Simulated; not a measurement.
# ZrSe2, PBE: a self-consistent calculation at fixed positions

Program: an electronic-structure code (development build), plane waves with its own PAW datasets. The cell is a known structure type with other elements put in, then strained and with its atoms displaced. It was generated, and needn't be a real material.

## Input

Lengths are in Å, energies in eV and positions fractional. Keys for the starting density, mixing and convergence are left out.

```yaml
crystal:
  lattice:
    - [1.997181, 3.40538, -0.036532]
    - [-1.905638, 3.352528, -0.013871]
    - [-0.03652, -0.046897, 6.150479]
  atoms:
    - { symbol: Zr, position: [0.019135, 0.980854, 0.022587] }
    - { symbol: Se, position: [0.322658, 0.295552, 0.225383] }
    - { symbol: Se, position: [0.689694, 0.650401, 0.760447] }
kpoints:
  mp_grid: { grid: [5, 5, 3], shift: [0.0, 0.5, 0.5] }
magnetization:
  spin_polarized: false
scf:
  occupations: { method: fermi_dirac, width: 0.0359 }
  lower_state_search: "off"
hamiltonian:
  pseudopotentials: { kind: paw }
  xc: pbe
basis:
  ecutwfc: 420
```

## Result

- Free energy: -15125.5539 eV per cell, -5041.8513 eV per atom (its zero depends on the PAW datasets)
- Energy extrapolated to zero smearing: -15125.5539 eV per cell
- Valence electrons: 44
- k-points at the start of the run: 38
- Spin: not polarised

Electrons near each atom are the smooth valence density's integral over a sphere (radii in Å: Zr 1.40, Se 1.40). The spheres may overlap, only waves up to 11 Å⁻¹ are summed, and the values aren't ionic charges.

| Atom | Electrons |
|---|---|
| Zr 1 | 10.03 |
| Se 2 | 15.26 |
| Se 3 | 15.02 |

Long-wave Fourier components of the smooth valence density, as its integral over the cell times exp(-iG·r), in electrons:

| h k l | d, Å | Re | Im |
|---|---|---|---|
| 0 0 1 | 6.150 | 12.8 | -1.17 |
| 1 0 0 | 3.419 | -2.93 | -0.45 |
| 1 1 0 | 3.378 | -8.34 | -1.99 |
| 0 1 0 | 3.340 | -3.63 | -0.96 |
| 0 0 2 | 3.075 | -15.7 | -3.64 |
| 1 0 -1 | 3.010 | 24.7 | -1.47 |
| 1 1 -1 | 2.979 | -12.3 | -0.78 |
| 1 0 1 | 2.966 | -15.1 | -1.62 |
| 1 1 1 | 2.942 | 20.2 | 1.82 |
| 0 1 1 | 2.938 | -14.1 | -4.43 |
| 0 1 -1 | 2.932 | 23.5 | 3.71 |
| 1 0 -2 | 2.306 | 14.8 | -0.61 |
| 1 1 -2 | 2.291 | 11.9 | 1.44 |
| 1 0 2 | 2.267 | 6.94 | -1.37 |

This state isn't known to be the ground state.
